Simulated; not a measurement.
# Y4InGe4Ni2, r2SCAN: a self-consistent calculation at fixed positions

Program: an electronic-structure code (development build), plane waves with its own PAW datasets. The cell is a slab in vacuum. It was generated, and needn't be a real material.

## Input

Lengths are in Å, energies in eV and positions fractional. Keys for the starting density, mixing and convergence are left out.

```yaml
crystal:
  lattice:
    - [7.064735, 0.0, 0.0]
    - [2.561202, -7.863197, 0.0]
    - [0.0, 0.0, 17.337246]
  atoms:
    - { symbol: "Y", position: [0.42511, 0.766422, 0.101368] }
    - { symbol: "Y", position: [0.645478, 0.08835, 0.14494] }
    - { symbol: "Y", position: [0.968544, 0.64069, 0.082258] }
    - { symbol: "Y", position: [0.092667, 0.198344, 0.163629] }
    - { symbol: In, position: [0.02148, 0.989764, 0.007941] }
    - { symbol: Ge, position: [0.727853, 0.365375, 0.065952] }
    - { symbol: Ge, position: [0.294335, 0.455845, 0.198863] }
    - { symbol: Ge, position: [0.328795, 0.111174, 0.026203] }
    - { symbol: Ge, position: [0.706868, 0.723259, 0.230545] }
    - { symbol: Ni, position: [0.3652, 0.394207, 0.056801], spin: 2.0 }
    - { symbol: Ni, position: [0.670008, 0.444332, 0.189891], spin: -2.0 }
kpoints:
  mp_grid: { grid: [3, 3, 1], shift: [0.0, 0.5, 0.0] }
magnetization:
  spin_polarized: true
scf:
  occupations: { method: fermi_dirac }
hamiltonian:
  pseudopotentials: { kind: paw }
  xc: r2scan
basis:
  ecutwfc: 500
```

## Result

- Free energy: -49950.0821 eV per cell, -4540.9166 eV per atom (its zero depends on the PAW datasets)
- Energy extrapolated to zero smearing: -49949.9183 eV per cell
- Valence electrons: 149
- k-points at the start of the run: 5
- Spin: collinear
- Total spin moment of the cell: about -0.6 μB

Electrons near each atom are the smooth valence density's integral over a sphere (radii in Å: Y 1.40, In 1.40, Ge 1.40, Ni 1.38). The spheres may overlap, only waves up to 11 Å⁻¹ are summed, and the values aren't ionic charges. The spin moments are the program's own, from other spheres that don't overlap.

| Atom | Electrons | Spin moment, μB |
|---|---|---|
| Y 1 | 8.73 | -0.04 |
| Y 2 | 8.76 | -0.01 |
| Y 3 | 8.72 | 0.00 |
| Y 4 | 8.78 | -0.01 |
| In 5 | 11.42 | -0.01 |
| Ge 6 | 13.02 | -0.01 |
| Ge 7 | 12.78 | 0.00 |
| Ge 8 | 12.92 | 0.00 |
| Ge 9 | 12.71 | -0.08 |
| Ni 10 | 17.46 | -0.02 |
| Ni 11 | 17.57 | -0.15 |

Long-wave Fourier components of the smooth valence density, as its integral over the cell times exp(-iG·r), in electrons:

| h k l | d, Å | Re | Im |
|---|---|---|---|
| 0 0 1 | 17.337 | 98.2 | -87.2 |
| 0 0 2 | 8.669 | 11.4 | -85.6 |
| 0 1 0 | 7.863 | -25.4 | -21.8 |
| 0 1 1 | 7.161 | -14.3 | 6.57 |
| 0 1 -1 | 7.161 | 0.17 | -50.5 |
| 1 0 0 | 6.717 | -20.2 | 1.94 |
| 1 0 1 | 6.264 | 3.17 | 7.94 |
| 1 0 -1 | 6.264 | -22.6 | -27.3 |
| 1 1 0 | 6.130 | 5.24 | -1.73 |
| 0 1 2 | 5.824 | 5.26 | 7.66 |
| 0 1 -2 | 5.824 | 39.1 | -38.7 |
| 1 1 1 | 5.780 | 4.52 | 2.89 |
| 1 1 -1 | 5.780 | 11.9 | 1.90 |
| 0 0 3 | 5.779 | -15.2 | -29.0 |

This state isn't known to be the ground state.
